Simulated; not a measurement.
# K4O8Pr4, a composed functional: a self-consistent calculation at fixed positions

Program: an electronic-structure code (development build), plane waves with its own PAW datasets. The cell is a slab in vacuum. It was generated, and needn't be a real material.

## Input

Lengths are in Å, energies in eV and positions fractional. Keys for the starting density, mixing and convergence are left out.

```yaml
crystal:
  lattice:
    - [6.766449, 0.0, 0.0]
    - [-2.023207, 6.027226, 0.0]
    - [0.0, 0.0, 19.673388]
  atoms:
    - { symbol: K, position: [0.952612, 0.262208, 0.038462] }
    - { symbol: K, position: [0.950707, 0.749597, 0.148258] }
    - { symbol: K, position: [0.98082, 0.209912, 0.238421] }
    - { symbol: K, position: [0.996519, 0.721989, 0.326837] }
    - { symbol: O, position: [0.725132, 0.495383, 0.031764] }
    - { symbol: O, position: [0.672801, 0.030535, 0.144346] }
    - { symbol: O, position: [0.694462, 0.471797, 0.234587] }
    - { symbol: O, position: [0.741723, 0.000266, 0.330579] }
    - { symbol: O, position: [0.277901, 0.034348, 0.043473] }
    - { symbol: O, position: [0.29486, 0.50908, 0.137474] }
    - { symbol: O, position: [0.286146, 0.019208, 0.230197] }
    - { symbol: O, position: [0.297395, 0.516288, 0.329199] }
    - { symbol: Pr, position: [0.466992, 0.709293, 0.047349] }
    - { symbol: Pr, position: [0.452462, 0.238127, 0.155284] }
    - { symbol: Pr, position: [0.523662, 0.719104, 0.24233] }
    - { symbol: Pr, position: [0.485809, 0.257782, 0.350702] }
kpoints:
  mp_grid: { grid: [3, 3, 1], shift: [0.5, 0.5, 0.0] }
magnetization:
  spin_polarized: false
scf:
  occupations: { method: fermi_dirac }
  lower_state_search: "off"
hamiltonian:
  pseudopotentials: { kind: paw }
  xc: { exchange: { pbe: 0.23, b88: 0.77 }, correlation: pbesol }
basis:
  ecutwfc: 420
```

## Result

- Free energy: -38607.3304 eV per cell, -2412.9581 eV per atom (its zero depends on the PAW datasets)
- Energy extrapolated to zero smearing: -38606.3631 eV per cell
- Valence electrons: 136
- k-points at the start of the run: 5
- Spin: not polarised

Electrons near each atom are the smooth valence density's integral over a sphere (radii in Å: K 1.40, O 0.95, Pr 1.40). The spheres may overlap, only waves up to 11 Å⁻¹ are summed, and the values aren't ionic charges.

| Atom | Electrons |
|---|---|
| K 1 | 7.86 |
| K 2 | 7.87 |
| K 3 | 7.91 |
| K 4 | 7.85 |
| O 5 | 5.45 |
| O 6 | 5.56 |
| O 7 | 5.63 |
| O 8 | 5.48 |
| O 9 | 5.42 |
| O 10 | 5.62 |
| O 11 | 5.62 |
| O 12 | 5.54 |
| Pr 13 | 10.36 |
| Pr 14 | 10.58 |
| Pr 15 | 10.44 |
| Pr 16 | 10.36 |

Long-wave Fourier components of the smooth valence density, as the integral over the cell of the density times exp(-iG·r), in electrons:

| h k l | d, Å | Re | Im |
|---|---|---|---|
| 0 0 1 | 19.673 | 37.6 | -97.5 |
| 0 0 2 | 9.837 | -27.7 | -23.3 |
| 0 0 3 | 6.558 | 15.9 | -3.96 |
| 1 0 0 | 6.415 | -22.5 | 0.86 |
| 1 0 1 | 6.099 | -4.60 | 16.2 |
| 1 0 -1 | 6.099 | -5.74 | -16.7 |
| 0 1 0 | 6.027 | -4.25 | -3.73 |
| 0 1 1 | 5.763 | -4.32 | 2.08 |
| 0 1 -1 | 5.763 | 0.39 | -0.51 |
| 1 0 2 | 5.373 | 2.81 | 3.48 |
| 1 0 -2 | 5.373 | 6.03 | -6.05 |
| 1 -1 0 | 5.317 | 6.36 | -1.83 |
| 0 1 2 | 5.139 | -2.00 | -1.75 |
| 0 1 -2 | 5.139 | -3.27 | 0.84 |

This state isn't known to be the ground state. Spin polarisation was switched off, and a magnetic state may lie much lower.
